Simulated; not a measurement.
# Cd2C2O5, HSE06: a self-consistent calculation at fixed positions

Program: an electronic-structure code (development build), plane waves with its own PAW datasets. The cell is a crystal's, with a point defect. It was generated, and needn't be a real material.

## Input

Lengths are in Å, energies in eV and positions fractional. Keys for the starting density, mixing and convergence are left out.

```yaml
crystal:
  lattice:
    - [2.336392, 4.183304, 0.147261]
    - [-2.457979, 4.253502, 0.058432]
    - [-2.319386, 1.572333, 5.365394]
  atoms:
    - { symbol: Cd, position: [0.969576, 0.015814, 0.971735] }
    - { symbol: Cd, position: [0.481984, 0.987968, 0.471655] }
    - { symbol: C, position: [0.256497, 0.482517, 0.768365] }
    - { symbol: C, position: [0.737458, 0.47857, 0.258395] }
    - { symbol: O, position: [0.524947, 0.20053, 0.768875] }
    - { symbol: O, position: [0.256423, 0.766873, 0.751466] }
    - { symbol: O, position: [0.00411, 0.47583, 0.755289] }
    - { symbol: O, position: [0.742774, 0.235414, 0.282142] }
    - { symbol: O, position: [0.983986, 0.559255, 0.250384] }
kpoints:
  mp_grid: { grid: [3, 3, 2], shift: [0, 0, 0] }
magnetization:
  spin_polarized: false
scf:
  occupations: { method: fermi_dirac }
hamiltonian:
  pseudopotentials: { kind: paw }
  xc: hse06
basis:
  ecutwfc: 420
```

## Result

The hybrid ran on the mesh above. Its free energy and density were then corrected to a 5×5×4 mesh, by adding the change that a PBE run showed between the two meshes.

- Free energy: -19848.6799 eV per cell, -2205.4089 eV per atom (its zero depends on the PAW datasets)
- Valence electrons: 78
- k-points at the start of the run: 10
- Spin: not polarised

Electrons near each atom are the smooth valence density's integral over a sphere (radii in Å: Cd 1.40, C 1.06, O 0.95). The spheres may overlap, only waves up to 11 Å⁻¹ are summed, and the values aren't ionic charges.

| Atom | Electrons |
|---|---|
| Cd 1 | 18.88 |
| Cd 2 | 18.62 |
| C 3 | 5.78 |
| C 4 | 5.38 |
| O 5 | 5.97 |
| O 6 | 5.93 |
| O 7 | 6.07 |
| O 8 | 6.22 |
| O 9 | 5.81 |

Long-wave Fourier components of the smooth valence density, as its integral over the cell times exp(-iG·r), in electrons:

| h k l | d, Å | Re | Im |
|---|---|---|---|
| 0 0 1 | 5.368 | -0.03 | 5.43 |
| 0 1 1 | 4.074 | -2.16 | -0.70 |
| 1 0 0 | 4.038 | 4.05 | 2.45 |
| 1 1 0 | 4.027 | -0.10 | 4.06 |
| 1 1 1 | 3.811 | 21.1 | 8.89 |
| 0 1 0 | 3.751 | 18.2 | -4.40 |
| 1 0 -1 | 3.580 | 15.0 | 2.43 |
| 1 0 1 | 2.962 | 37.4 | 3.43 |
| 0 1 2 | 2.901 | 37.5 | 11.5 |
| 1 1 -1 | 2.841 | 30.0 | 0.95 |
| 0 0 2 | 2.684 | -0.59 | 12.3 |
| 1 1 2 | 2.622 | -0.18 | -4.08 |
| 0 1 -1 | 2.571 | 1.41 | -2.84 |
| 1 0 -2 | 2.468 | -1.71 | 1.00 |

This state isn't known to be the ground state.
